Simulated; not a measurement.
# Fe2O2Br2, HSE06: a self-consistent calculation at fixed positions

Program: an electronic-structure code (development build), plane waves with its own PAW datasets. The cell is a known structure type with other elements put in, then strained and with its atoms displaced. It was generated, and needn't be a real material.

## Input

Lengths are in Å, energies in eV and positions fractional. Keys for the starting density, mixing and convergence are left out.

```yaml
crystal:
  lattice:
    - [3.888869, -0.003715, -0.001572]
    - [-0.003269, 3.427459, -0.012175]
    - [-0.003206, -0.028223, 7.899957]
  atoms:
    - { symbol: Fe, position: [0.000294, 0.486327, 0.091166], spin: 4.0 }
    - { symbol: Fe, position: [0.485772, 0.026023, 0.906268], spin: 4.0 }
    - { symbol: O, position: [0.9957, 0.994603, 0.913663] }
    - { symbol: O, position: [0.494795, 0.483114, 0.079701] }
    - { symbol: Br, position: [0.011766, 0.997165, 0.310627] }
    - { symbol: Br, position: [0.486346, 0.512549, 0.710018] }
kpoints:
  mp_grid: { grid: [5, 5, 3], shift: [0, 0, 0] }
magnetization:
  spin_polarized: true
scf:
  occupations: { method: fermi_dirac, width: 0.1267 }
hamiltonian:
  pseudopotentials: { kind: paw }
  xc: hse06
basis:
  ecutwfc: 420
```

## Result

- Free energy: -15663.7556 eV per cell, -2610.6259 eV per atom (its zero depends on the PAW datasets)
- Energy extrapolated to zero smearing: -15663.7552 eV per cell
- Valence electrons: 58
- k-points at the start of the run: 38
- Spin: collinear
- Total spin moment of the cell: about 10.0 μB

Electrons near each atom are the smooth valence density's integral over a sphere (radii in Å: Fe 1.40, O 0.95, Br 1.40). The spheres may overlap, only waves up to 11 Å⁻¹ are summed, and the values aren't ionic charges. The spin moments are the program's own, from other spheres that don't overlap.

| Atom | Electrons | Spin moment, μB |
|---|---|---|
| Fe 1 | 15.57 | 3.87 |
| Fe 2 | 15.83 | 3.83 |
| O 3 | 5.74 | 0.44 |
| O 4 | 5.75 | 0.42 |
| Br 5 | 6.19 | 0.22 |
| Br 6 | 6.31 | 0.21 |

Long-wave Fourier components of the smooth valence density, as its integral over the cell times exp(-iG·r), in electrons:

| h k l | d, Å | Re | Im |
|---|---|---|---|
| 0 0 1 | 7.900 | 31.1 | 0.65 |
| 0 0 2 | 3.950 | 8.34 | 1.29 |
| 1 0 0 | 3.889 | 0.03 | -1.83 |
| 1 0 -1 | 3.490 | -0.90 | 14.3 |
| 1 0 1 | 3.488 | 0.08 | -15.9 |
| 0 1 0 | 3.427 | -0.08 | -2.99 |
| 0 1 -1 | 3.152 | -0.65 | -13.8 |
| 0 1 1 | 3.136 | -0.64 | 8.33 |
| 1 0 -2 | 2.772 | -0.28 | 9.40 |
| 1 0 2 | 2.770 | 1.06 | -9.57 |
| 0 0 3 | 2.633 | -0.17 | -0.73 |
| 0 1 -2 | 2.598 | -0.61 | -29.4 |
| 0 1 2 | 2.580 | 0.00 | 26.5 |
| 1 -1 0 | 2.574 | -7.84 | -1.83 |

This state isn't known to be the ground state. A hybrid can settle in a wrong state on a partly filled d or f shell, so these values are doubtful.
